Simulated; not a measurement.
# BeTe, a composed functional: a self-consistent calculation at fixed positions

Program: an electronic-structure code (development build), plane waves with its own PAW datasets. The cell matches entry 9008838 of the Crystallography Open Database, at 0.997 times its volume per atom.

## Input

Lengths are in Å, energies in eV and positions fractional. Keys for the starting density, mixing and convergence are left out.

```yaml
crystal:
  lattice:
    - [0.0, 2.767458, 2.767458]
    - [2.767458, 0.0, 2.767458]
    - [2.767458, 2.767458, 0.0]
  atoms:
    - { symbol: Be, position: [0.0, 0.0, 0.0] }
    - { symbol: Te, position: [0.25, 0.25, 0.25] }
kpoints:
  mp_grid: { grid: [3, 3, 3], shift: [0, 0, 0] }
magnetization:
  spin_polarized: false
scf:
  occupations: { method: fermi_dirac }
hamiltonian:
  pseudopotentials: { kind: paw }
  xc:
    exchange: pbe
    correlation: pbe
    exx: { coeff: 0.261, omega: 0.152 }
basis:
  ecutwfc: 420
```

## Result

The hybrid ran on the mesh above. Its free energy and density were then corrected to a 6×6×6 mesh, by adding the change that a PBE run showed between the two meshes.

- Free energy: -7078.4104 eV per cell, -3539.2052 eV per atom (its zero depends on the PAW datasets)
- Valence electrons: 18
- k-points at the start of the run: 4
- Spin: not polarised

Electrons near each atom are the smooth valence density's integral over a sphere (radii in Å: Be 1.31, Te 1.40). The spheres may overlap, only waves up to 11 Å⁻¹ are summed, and the values aren't ionic charges.

| Atom | Electrons |
|---|---|
| Be 1 | 2.04 |
| Te 2 | 14.34 |

Long-wave Fourier components of the smooth valence density, as its integral over the cell times exp(-iG·r), in electrons:

| h k l | d, Å | Re | Im |
|---|---|---|---|
| 0 0 1 | 3.196 | 0.67 | -9.94 |
| 0 1 0 | 3.196 | 0.67 | -9.94 |
| 1 0 0 | 3.196 | 0.67 | -9.94 |
| 1 1 1 | 3.196 | 0.67 | 9.94 |
| 0 1 1 | 2.768 | -8.32 | 0.00 |
| 1 0 1 | 2.768 | -8.32 | 0.00 |
| 1 1 0 | 2.768 | -8.32 | 0.00 |
| 0 1 -1 | 1.957 | 5.81 | 0.00 |
| 1 0 -1 | 1.957 | 5.81 | 0.00 |
| 1 1 2 | 1.957 | 5.81 | 0.00 |
| 1 2 1 | 1.957 | 5.81 | 0.00 |
| 1 -1 0 | 1.957 | 5.81 | 0.00 |
| 2 1 1 | 1.957 | 5.81 | 0.00 |
| 1 1 -1 | 1.669 | -0.11 | -4.52 |

This state isn't known to be the ground state.
